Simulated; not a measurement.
# Np2Ir4, PBE: a self-consistent calculation at fixed positions

Program: an electronic-structure code (development build), plane waves with its own PAW datasets. The cell matches entry 1537626 of the Crystallography Open Database, at 1.039 times its volume per atom.

## Input

Lengths are in Å, energies in eV and positions fractional. Keys for the starting density, mixing and convergence are left out.

```yaml
crystal:
  lattice:
    - [0.0, 3.80319962, 3.80319962]
    - [3.80319962, 0.0, 3.80319962]
    - [3.80319962, 3.80319962, 0.0]
  atoms:
    - { symbol: Np, position: [0.0, 0.0, 0.0], spin: 3.0 }
    - { symbol: Np, position: [0.25, 0.25, 0.25], spin: 3.0 }
    - { symbol: Ir, position: [0.625, 0.625, 0.625], spin: 1.0 }
    - { symbol: Ir, position: [0.125, 0.625, 0.625], spin: 1.0 }
    - { symbol: Ir, position: [0.625, 0.625, 0.125], spin: 1.0 }
    - { symbol: Ir, position: [0.625, 0.125, 0.625], spin: 1.0 }
kpoints:
  mp_grid: { grid: [4, 4, 4], shift: [0.0, 0.0, 0.0] }
magnetization:
  spin_polarized: true
scf:
  occupations: { method: fermi_dirac, width: 0.1181 }
hamiltonian:
  pseudopotentials: { kind: paw }
  xc: pbe
basis:
  ecutwfc: 420
```

## Result

- Free energy: -76873.6519 eV per cell, -12812.2753 eV per atom (its zero depends on the PAW datasets)
- Energy extrapolated to zero smearing: -76873.3403 eV per cell
- Valence electrons: 98
- k-points at the start of the run: 8
- Spin: collinear
- Total spin moment of the cell: about 6.9 μB

Electrons near each atom are the smooth valence density's integral over a sphere (radii in Å: Np 1.40, Ir 1.40). The spheres may overlap, only waves up to 11 Å⁻¹ are summed, and the values aren't ionic charges. The spin moments are the program's own, from other spheres that don't overlap.

| Atom | Electrons | Spin moment, μB |
|---|---|---|
| Np 1 | 12.15 | 3.46 |
| Np 2 | 12.15 | 3.46 |
| Ir 3 | 16.12 | -0.20 |
| Ir 4 | 16.12 | -0.20 |
| Ir 5 | 16.12 | -0.20 |
| Ir 6 | 16.12 | -0.20 |

Long-wave Fourier components of the smooth valence density, as the integral over the cell of the density times exp(-iG·r), in electrons:

| h k l | d, Å | Re | Im |
|---|---|---|---|
| 0 0 1 | 4.392 | -8.65 | 8.65 |
| 0 1 0 | 4.392 | -8.65 | 8.65 |
| 1 0 0 | 4.392 | -8.65 | 8.65 |
| 1 1 1 | 4.392 | -8.65 | -8.65 |
| 0 1 -1 | 2.689 | 10.8 | 0.00 |
| 1 0 -1 | 2.689 | 10.8 | 0.00 |
| 1 1 2 | 2.689 | 10.8 | 0.00 |
| 1 2 1 | 2.689 | 10.8 | 0.00 |
| 1 -1 0 | 2.689 | 10.8 | 0.00 |
| 2 1 1 | 2.689 | 10.8 | 0.00 |
| 0 1 2 | 2.293 | 14.1 | 14.1 |
| 0 2 1 | 2.293 | 14.1 | 14.1 |
| 1 0 2 | 2.293 | 14.1 | 14.1 |
| 1 2 2 | 2.293 | 14.1 | -14.1 |

This state isn't known to be the ground state. An open f shell has many self-consistent states, and a run often ends in a higher one.
